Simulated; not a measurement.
# HgCl4, B3LYP5: a self-consistent calculation at fixed positions

Program: an electronic-structure code (development build), plane waves with its own PAW datasets. The system is an isolated atom, molecule or cluster in a periodic box.

## Input

Lengths are in Å, energies in eV and positions fractional. Keys for the starting density, mixing and convergence are left out.

```yaml
crystal:
  lattice:
    - [11.745153, 0.0, 0.0]
    - [0.0, 11.577457, 0.0]
    - [0.0, 0.0, 11.700361]
  atoms:
    - { symbol: Hg, position: [0.512060043, 0.481536838, 0.524139774] }
    - { symbol: Cl, position: [0.609188863, 0.555243632, 0.366222498] }
    - { symbol: Cl, position: [0.441007082, 0.629889782, 0.631926075] }
    - { symbol: Cl, position: [0.635174153, 0.372282812, 0.633777502] }
    - { symbol: Cl, position: [0.364825847, 0.370110218, 0.460510317] }
kpoints:
  mp_grid: { grid: [1, 1, 1], shift: [0, 0, 0] }
magnetization:
  spin_polarized: false
scf:
  occupations: { method: fermi_dirac }
hamiltonian:
  pseudopotentials: { kind: paw }
  xc: b3lyp5
basis:
  ecutwfc: 420
```

## Result

- Free energy: -18150.0573 eV per cell, -3630.0115 eV per atom (its zero depends on the PAW datasets)
- Valence electrons: 48
- k-points at the start of the run: 1
- Spin: not polarised

Electrons near each atom are the smooth valence density's integral over a sphere (radii in Å: Hg 1.40, Cl 1.28). The spheres may overlap, only waves up to 11 Å⁻¹ are summed, and the values aren't ionic charges.

| Atom | Electrons |
|---|---|
| Hg 1 | 18.82 |
| Cl 2 | 6.11 |
| Cl 3 | 6.13 |
| Cl 4 | 6.12 |
| Cl 5 | 6.13 |

Long-wave Fourier components of the smooth valence density, as its integral over the cell times exp(-iG·r), in electrons:

| h k l | d, Å | Re | Im |
|---|---|---|---|
| 1 0 0 | 11.745 | -39.3 | 3.28 |
| 0 0 1 | 11.700 | -38.8 | 6.17 |
| 0 1 0 | 11.578 | -39.2 | -4.75 |
| 1 0 1 | 8.289 | 32.1 | -6.65 |
| 1 0 -1 | 8.289 | 32.6 | 4.49 |
| 1 1 0 | 8.245 | 33.2 | -1.44 |
| 1 -1 0 | 8.245 | 32.3 | -5.87 |
| 0 1 1 | 8.230 | 33.0 | 1.33 |
| 0 1 -1 | 8.230 | 31.4 | 8.83 |
| 1 1 1 | 6.740 | -27.2 | 7.93 |
| 1 1 -1 | 6.740 | -26.5 | -10.2 |
| 1 -1 1 | 6.740 | -28.7 | 2.93 |
| 1 -1 -1 | 6.740 | -27.6 | 6.53 |
| 2 0 0 | 5.873 | 21.0 | -4.37 |

This state isn't known to be the ground state.
